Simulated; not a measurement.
# Te4K4Zr2, a composed functional: a self-consistent calculation at fixed positions

Program: an electronic-structure code (development build), plane waves with its own PAW datasets. The cell is a known structure type with other elements put in, then strained and with its atoms displaced. It was generated, and needn't be a real material.

## Input

Lengths are in Å, energies in eV and positions fractional. Keys for the starting density, mixing and convergence are left out.

```yaml
crystal:
  lattice:
    - [0.021702, 0.083102, 7.034922]
    - [7.740803, 0.055834, 0.023612]
    - [3.912207, 7.163344, -3.420382]
  atoms:
    - { symbol: Te, position: [0.879136, 0.327279, 0.778159] }
    - { symbol: Te, position: [0.112463, 0.697717, 0.210642] }
    - { symbol: Te, position: [0.608183, 0.096483, 0.224881] }
    - { symbol: Te, position: [0.376389, 0.921425, 0.776966] }
    - { symbol: K, position: [0.143692, 0.200756, 0.289069] }
    - { symbol: K, position: [0.836292, 0.822849, 0.716498] }
    - { symbol: K, position: [0.367663, 0.462135, 0.727811] }
    - { symbol: K, position: [0.648392, 0.531338, 0.300689] }
    - { symbol: Zr, position: [0.250753, 0.990071, 0.008377] }
    - { symbol: Zr, position: [0.761263, 0.996646, 0.007465] }
kpoints:
  mp_grid: { grid: [3, 3, 3], shift: [0.5, 0.0, 0.5] }
magnetization:
  spin_polarized: false
scf:
  occupations: { method: fermi_dirac, width: 0.0343 }
  lower_state_search: "off"
hamiltonian:
  pseudopotentials: { kind: paw }
  xc: { exchange: r2scan, correlation: pbe }
basis:
  ecutwfc: 500
```

## Result

- Free energy: -42546.6828 eV per cell, -4254.6683 eV per atom (its zero depends on the PAW datasets)
- Energy extrapolated to zero smearing: -42546.6827 eV per cell
- Valence electrons: 124
- k-points at the start of the run: 14
- Spin: not polarised

Electrons near each atom are the smooth valence density's integral over a sphere (radii in Å: Te 1.40, K 1.40, Zr 1.40). The spheres may overlap, only waves up to 11 Å⁻¹ are summed, and the values aren't ionic charges.

| Atom | Electrons |
|---|---|
| Te 1 | 14.21 |
| Te 2 | 14.31 |
| Te 3 | 14.20 |
| Te 4 | 14.22 |
| K 5 | 7.82 |
| K 6 | 7.83 |
| K 7 | 7.82 |
| K 8 | 7.83 |
| Zr 9 | 10.08 |
| Zr 10 | 10.03 |

Long-wave Fourier components of the smooth valence density, as its integral over the cell times exp(-iG·r), in electrons:

| h k l | d, Å | Re | Im |
|---|---|---|---|
| 0 0 1 | 7.175 | 24.5 | -0.43 |
| 0 1 1 | 6.854 | 24.5 | 0.40 |
| 0 1 0 | 6.772 | 24.2 | -0.40 |
| 1 0 0 | 6.375 | -0.43 | 0.55 |
| 1 0 -1 | 6.257 | 2.61 | -0.93 |
| 1 1 0 | 5.221 | 0.44 | -0.47 |
| 1 -1 -1 | 5.190 | -2.90 | -1.40 |
| 1 1 1 | 4.277 | 25.5 | 0.98 |
| 1 -1 0 | 4.221 | -22.7 | -3.78 |
| 1 -1 -2 | 4.190 | 23.0 | 0.21 |
| 1 1 -1 | 4.168 | -21.6 | 2.56 |
| 0 1 2 | 4.096 | 20.8 | -1.12 |
| 0 1 -1 | 4.043 | 18.4 | 2.74 |
| 1 0 1 | 3.999 | 0.82 | -2.32 |

This state isn't known to be the ground state.
